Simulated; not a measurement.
# K2Te, a composed functional: a self-consistent calculation at fixed positions

Program: an electronic-structure code (development build), plane waves with its own PAW datasets. The cell is a known structure type with other elements put in, at an estimated volume. It was generated, and needn't be a real material.

## Input

Lengths are in Å, energies in eV and positions fractional. Keys for the starting density, mixing and convergence are left out.

```yaml
crystal:
  lattice:
    - [0.0, 4.165417, 4.165417]
    - [4.165417, 0.0, 4.165417]
    - [4.165417, 4.165417, 0.0]
  atoms:
    - { symbol: K, position: [0.25, 0.25, 0.25] }
    - { symbol: K, position: [0.75, 0.75, 0.75] }
    - { symbol: Te, position: [0.0, 0.0, 0.0] }
kpoints:
  mp_grid: { grid: [2, 2, 2], shift: [0, 0, 0] }
magnetization:
  spin_polarized: false
scf:
  occupations: { method: fermi_dirac, width: 0.0428 }
hamiltonian:
  pseudopotentials: { kind: paw }
  xc:
    exchange: pbe
    correlation: pbe
    exx: [{ coeff: 0.387, omega: 0.869 }, { coeff: 0.102 }]
basis:
  ecutwfc: 420
```

## Result

The hybrid ran on the mesh above. Its free energy and density were then corrected to a 4×4×4 mesh, by adding the change that a PBE run showed between the two meshes.

- Free energy: -10067.1457 eV per cell, -3355.7152 eV per atom (its zero depends on the PAW datasets)
- Valence electrons: 34
- k-points at the start of the run: 3
- Spin: not polarised

Electrons near each atom are the smooth valence density's integral over a sphere (radii in Å: K 1.40, Te 1.40). The spheres may overlap, only waves up to 11 Å⁻¹ are summed, and the values aren't ionic charges.

| Atom | Electrons |
|---|---|
| K 1 | 7.82 |
| K 2 | 7.82 |
| Te 3 | 14.13 |

Long-wave Fourier components of the smooth valence density, as its integral over the cell times exp(-iG·r), in electrons:

| h k l | d, Å | Re | Im |
|---|---|---|---|
| 0 0 1 | 4.810 | 13.0 | 0.00 |
| 0 1 0 | 4.810 | 13.0 | 0.00 |
| 1 0 0 | 4.810 | 13.0 | 0.00 |
| 1 1 1 | 4.810 | 13.0 | 0.00 |
| 0 1 1 | 4.165 | -0.70 | 0.00 |
| 1 0 1 | 4.165 | -0.70 | 0.00 |
| 1 1 0 | 4.165 | -0.70 | 0.00 |
| 0 1 -1 | 2.945 | 19.1 | 0.00 |
| 1 0 -1 | 2.945 | 19.1 | 0.00 |
| 1 1 2 | 2.945 | 19.1 | 0.00 |
| 1 2 1 | 2.945 | 19.1 | 0.00 |
| 1 -1 0 | 2.945 | 19.1 | 0.00 |
| 2 1 1 | 2.945 | 19.1 | 0.00 |
| 0 1 2 | 2.512 | 7.74 | 0.00 |

This state isn't known to be the ground state.
